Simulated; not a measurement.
# La3Co2N3B2, PBE with spin-orbit coupling: a self-consistent calculation at fixed positions

Program: an electronic-structure code (development build), plane waves with its own PAW datasets. The cell is a known structure type with other elements put in, at an estimated volume. It was generated, and needn't be a real material.

## Input

Lengths are in Å, energies in eV and positions fractional. Keys for the starting density, mixing and convergence are left out.

```yaml
crystal:
  lattice:
    - [0.0, 3.754288, 0.0]
    - [3.754288, 0.0, 0.0]
    - [1.877144, 1.877144, -10.349583]
  atoms:
    - { symbol: La, position: [0.37054, 0.37054, 0.25892] }
    - { symbol: La, position: [0.62946, 0.62946, 0.74108] }
    - { symbol: Co, position: [0.25, 0.75, 0.5] }
    - { symbol: Co, position: [0.75, 0.25, 0.5] }
    - { symbol: "N", position: [0.1242, 0.1242, 0.7516] }
    - { symbol: "N", position: [0.8758, 0.8758, 0.2484] }
    - { symbol: La, position: [0.0, 0.0, 0.0] }
    - { symbol: "N", position: [0.5, 0.5, 0.0] }
    - { symbol: B, position: [0.1937, 0.1937, 0.6126] }
    - { symbol: B, position: [0.8063, 0.8063, 0.3874] }
kpoints:
  mp_grid: { grid: [5, 5, 2], shift: [0.0, 0.0, 0.5] }
magnetization:
  noncollinear: true
  spin_orbit: true
scf:
  occupations: { method: fermi_dirac }
hamiltonian:
  pseudopotentials: { kind: paw_fr }
  xc: pbe
basis:
  ecutwfc: 420
```

## Result

- Free energy: -30492.7259 eV per cell, -3049.2726 eV per atom (its zero depends on the PAW datasets)
- Energy extrapolated to zero smearing: -30492.6748 eV per cell
- Valence electrons: 88
- k-points at the start of the run: 15
- Spin: spinor wavefunctions, with every site's spin moment under 0.01 μB

Electrons near each atom are the smooth valence density's integral over a sphere (radii in Å: La 1.40, Co 1.39, N 1.02, B 1.15). The spheres may overlap, only waves up to 11 Å⁻¹ are summed, and the values aren't ionic charges.

| Atom | Electrons |
|---|---|
| La 1 | 8.32 |
| La 2 | 8.32 |
| Co 3 | 16.92 |
| Co 4 | 16.92 |
| N 5 | 5.03 |
| N 6 | 5.03 |
| La 7 | 8.28 |
| N 8 | 4.70 |
| B 9 | 3.44 |
| B 10 | 3.44 |

Long-wave Fourier components of the smooth valence density, as its integral over the cell times exp(-iG·r), in electrons:

| h k l | d, Å | Re | Im |
|---|---|---|---|
| 0 0 1 | 10.350 | -23.5 | 0.00 |
| 0 0 2 | 5.175 | 19.5 | 0.00 |
| 0 1 0 | 3.694 | 0.78 | 0.00 |
| 0 1 1 | 3.694 | 0.78 | 0.00 |
| 1 0 0 | 3.694 | 0.78 | 0.00 |
| 1 0 1 | 3.694 | 0.78 | 0.00 |
| 0 0 3 | 3.450 | -14.9 | 0.00 |
| 0 1 2 | 3.298 | 0.25 | 0.00 |
| 0 1 -1 | 3.298 | 0.25 | 0.00 |
| 1 0 2 | 3.298 | 0.25 | 0.00 |
| 1 0 -1 | 3.298 | 0.25 | 0.00 |
| 0 1 3 | 2.781 | 2.02 | 0.00 |
| 0 1 -2 | 2.781 | 2.02 | 0.00 |
| 1 0 3 | 2.781 | 2.02 | 0.00 |

This state isn't known to be the ground state.
